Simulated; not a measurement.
# Br3Be2, r2SCAN: a self-consistent calculation at fixed positions

Program: an electronic-structure code (development build), plane waves with its own PAW datasets. The cell is a crystal's, with a point defect. It was generated, and needn't be a real material.

## Input

Lengths are in Å, energies in eV and positions fractional. Keys for the starting density, mixing and convergence are left out.

```yaml
crystal:
  lattice:
    - [0.03551, -0.160056, 5.485173]
    - [5.66479, 0.220914, 0.035676]
    - [3.021016, 5.526972, -2.874972]
  atoms:
    - { symbol: Br, position: [0.137004, 0.093504, 0.24554] }
    - { symbol: Br, position: [0.883971, 0.907343, 0.753576] }
    - { symbol: Br, position: [0.614494, 0.686145, 0.2009] }
    - { symbol: Be, position: [0.239907, 0.01913, 0.990394] }
    - { symbol: Be, position: [0.744257, 0.979895, 0.010355] }
kpoints:
  mp_grid: { grid: [4, 4, 4], shift: [0.0, 0.0, 0.5] }
magnetization:
  spin_polarized: false
scf:
  occupations: { method: fermi_dirac }
  lower_state_search: "off"
hamiltonian:
  pseudopotentials: { kind: paw }
  xc: r2scan
basis:
  ecutwfc: 500
```

## Result

- Free energy: -8567.3398 eV per cell, -1713.4680 eV per atom (its zero depends on the PAW datasets)
- Energy extrapolated to zero smearing: -8567.2790 eV per cell
- Valence electrons: 25
- k-points at the start of the run: 32
- Spin: not polarised

Electrons near each atom are the smooth valence density's integral over a sphere (radii in Å: Br 1.40, Be 1.31). The spheres may overlap, only waves up to 11 Å⁻¹ are summed, and the values aren't ionic charges.

| Atom | Electrons |
|---|---|
| Br 1 | 6.09 |
| Br 2 | 6.10 |
| Br 3 | 6.26 |
| Be 4 | 1.78 |
| Be 5 | 1.91 |

Long-wave Fourier components of the smooth valence density, as its integral over the cell times exp(-iG·r), in electrons:

| h k l | d, Å | Re | Im |
|---|---|---|---|
| 0 0 1 | 5.318 | 4.32 | -4.93 |
| 0 1 1 | 5.160 | 0.74 | 3.31 |
| 1 0 -1 | 4.989 | 2.91 | -3.10 |
| 0 1 0 | 4.837 | 8.50 | 4.53 |
| 1 0 0 | 4.759 | 3.17 | 2.74 |
| 1 1 0 | 3.966 | 0.08 | -4.06 |
| 1 -1 -1 | 3.902 | 1.44 | 3.92 |
| 1 -1 -2 | 3.300 | -9.86 | 1.00 |
| 1 1 1 | 3.199 | -9.55 | 0.46 |
| 1 1 -1 | 3.160 | 8.43 | -2.35 |
| 0 1 2 | 3.115 | -1.85 | -1.58 |
| 1 0 -2 | 3.058 | -3.34 | -2.60 |
| 1 -1 0 | 3.012 | 8.26 | 0.94 |
| 0 1 -1 | 2.903 | 1.14 | -0.10 |

This state isn't known to be the ground state.
